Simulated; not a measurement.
# Cl2Ti, HSE06: a self-consistent calculation at fixed positions

Program: an electronic-structure code (development build), plane waves with its own PAW datasets. The cell is a known structure type with other elements put in, at an estimated volume. It was generated, and needn't be a real material.

## Input

Lengths are in Å, energies in eV and positions fractional. Keys for the starting density, mixing and convergence are left out.

```yaml
crystal:
  lattice:
    - [3.604681, 0.0, 0.0]
    - [-1.802341, 3.121747, 0.0]
    - [0.0, 0.0, 5.867879]
  atoms:
    - { symbol: Cl, position: [0.3333, 0.6667, 0.23] }
    - { symbol: Cl, position: [0.6667, 0.3333, 0.77] }
    - { symbol: Ti, position: [0.0, 0.0, 0.0], spin: 1.0 }
kpoints:
  mp_grid: { grid: [6, 6, 3], shift: [0, 0, 0] }
magnetization:
  spin_polarized: true
scf:
  occupations: { method: gaussian, width: 0.2097 }
hamiltonian:
  pseudopotentials: { kind: paw }
  xc: hse06
basis:
  ecutwfc: 420
```

## Result

- Free energy: -4664.4890 eV per cell, -1554.8297 eV per atom (its zero depends on the PAW datasets)
- Energy extrapolated to zero smearing: -4664.4890 eV per cell
- Valence electrons: 26
- k-points at the start of the run: 34
- Spin: collinear
- Total spin moment of the cell: about 2.0 μB

Electrons near each atom are the smooth valence density's integral over a sphere (radii in Å: Cl 1.28, Ti 1.40). The spheres may overlap, only waves up to 11 Å⁻¹ are summed, and the values aren't ionic charges. The spin moments are the program's own, from other spheres that don't overlap.

| Atom | Electrons | Spin moment, μB |
|---|---|---|
| Cl 1 | 6.34 | 0.02 |
| Cl 2 | 6.34 | 0.02 |
| Ti 3 | 10.93 | 1.51 |

Long-wave Fourier components of the smooth valence density, as its integral over the cell times exp(-iG·r), in electrons:

| h k l | d, Å | Re | Im |
|---|---|---|---|
| 0 0 1 | 5.868 | 11.7 | 0.00 |
| 0 1 0 | 3.122 | 3.78 | 0.00 |
| 1 0 0 | 3.122 | 3.78 | 0.00 |
| 1 -1 0 | 3.122 | 3.78 | 0.00 |
| 0 0 2 | 2.934 | 0.77 | 0.00 |
| 0 1 1 | 2.756 | 11.7 | 0.00 |
| 0 1 -1 | 2.756 | 1.16 | 0.00 |
| 1 0 1 | 2.756 | 1.16 | 0.00 |
| 1 0 -1 | 2.756 | 11.7 | 0.00 |
| 1 -1 1 | 2.756 | 11.7 | 0.00 |
| 1 -1 -1 | 2.756 | 1.16 | 0.00 |
| 0 1 2 | 2.138 | 7.90 | 0.00 |
| 0 1 -2 | 2.138 | 6.28 | 0.00 |
| 1 0 2 | 2.138 | 6.28 | 0.00 |

This state isn't known to be the ground state.
